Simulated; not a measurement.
# TiO2Cd2, r2SCAN: a self-consistent calculation at fixed positions

Program: an electronic-structure code (development build), plane waves with its own PAW datasets. The cell is a known structure type with other elements put in, at an estimated volume. It was generated, and needn't be a real material.

## Input

Lengths are in Å, energies in eV and positions fractional. Keys for the starting density, mixing and convergence are left out.

```yaml
crystal:
  lattice:
    - [0.0, 3.05205945, 0.0]
    - [2.64318452, -1.52603022, 0.0]
    - [-0.8810546, 1.52603022, -8.40842579]
  atoms:
    - { symbol: Ti, position: [0.0, 0.0, 0.0] }
    - { symbol: O, position: [0.3894, 0.6521, 0.8733] }
    - { symbol: O, position: [0.6106, 0.3479, 0.1267] }
    - { symbol: Cd, position: [0.7911, 0.22333, 0.64113] }
    - { symbol: Cd, position: [0.2089, 0.77667, 0.35887] }
kpoints:
  mp_grid: { grid: [7, 7, 2], shift: [0.5, 0.5, 0.0] }
magnetization:
  spin_polarized: false
scf:
  occupations: { method: gaussian, width: 0.0518 }
  lower_state_search: "off"
hamiltonian:
  pseudopotentials: { kind: paw }
  xc: r2scan
basis:
  ecutwfc: 500
```

## Result

- Free energy: -20180.9407 eV per cell, -4036.1881 eV per atom (its zero depends on the PAW datasets)
- Energy extrapolated to zero smearing: -20180.9375 eV per cell
- Valence electrons: 64
- k-points at the start of the run: 50
- Spin: not polarised

Electrons near each atom are the smooth valence density's integral over a sphere (radii in Å: Ti 1.40, O 0.95, Cd 1.40). The spheres may overlap, only waves up to 11 Å⁻¹ are summed, and the values aren't ionic charges.

| Atom | Electrons |
|---|---|
| Ti 1 | 11.46 |
| O 2 | 5.74 |
| O 3 | 5.74 |
| Cd 4 | 18.77 |
| Cd 5 | 18.77 |

Long-wave Fourier components of the smooth valence density, as its integral over the cell times exp(-iG·r), in electrons:

| h k l | d, Å | Re | Im |
|---|---|---|---|
| 0 0 1 | 8.408 | -4.70 | 0.00 |
| 0 0 2 | 4.204 | 2.33 | 0.00 |
| 0 0 3 | 2.803 | 23.3 | 0.00 |
| 0 1 0 | 2.629 | 5.83 | 0.00 |
| 1 0 0 | 2.629 | 6.41 | 0.00 |
| 1 -1 1 | 2.629 | 6.42 | 0.00 |
| 0 1 -1 | 2.587 | -13.1 | 0.00 |
| 1 0 1 | 2.587 | -16.2 | 0.00 |
| 1 -1 0 | 2.587 | -16.2 | 0.00 |
| 0 1 1 | 2.438 | 13.4 | 0.00 |
| 1 0 -1 | 2.438 | 11.7 | 0.00 |
| 1 -1 2 | 2.438 | 11.7 | 0.00 |
| 0 1 -2 | 2.341 | 32.4 | 0.00 |
| 1 -1 -1 | 2.341 | 30.3 | 0.00 |

This state isn't known to be the ground state.
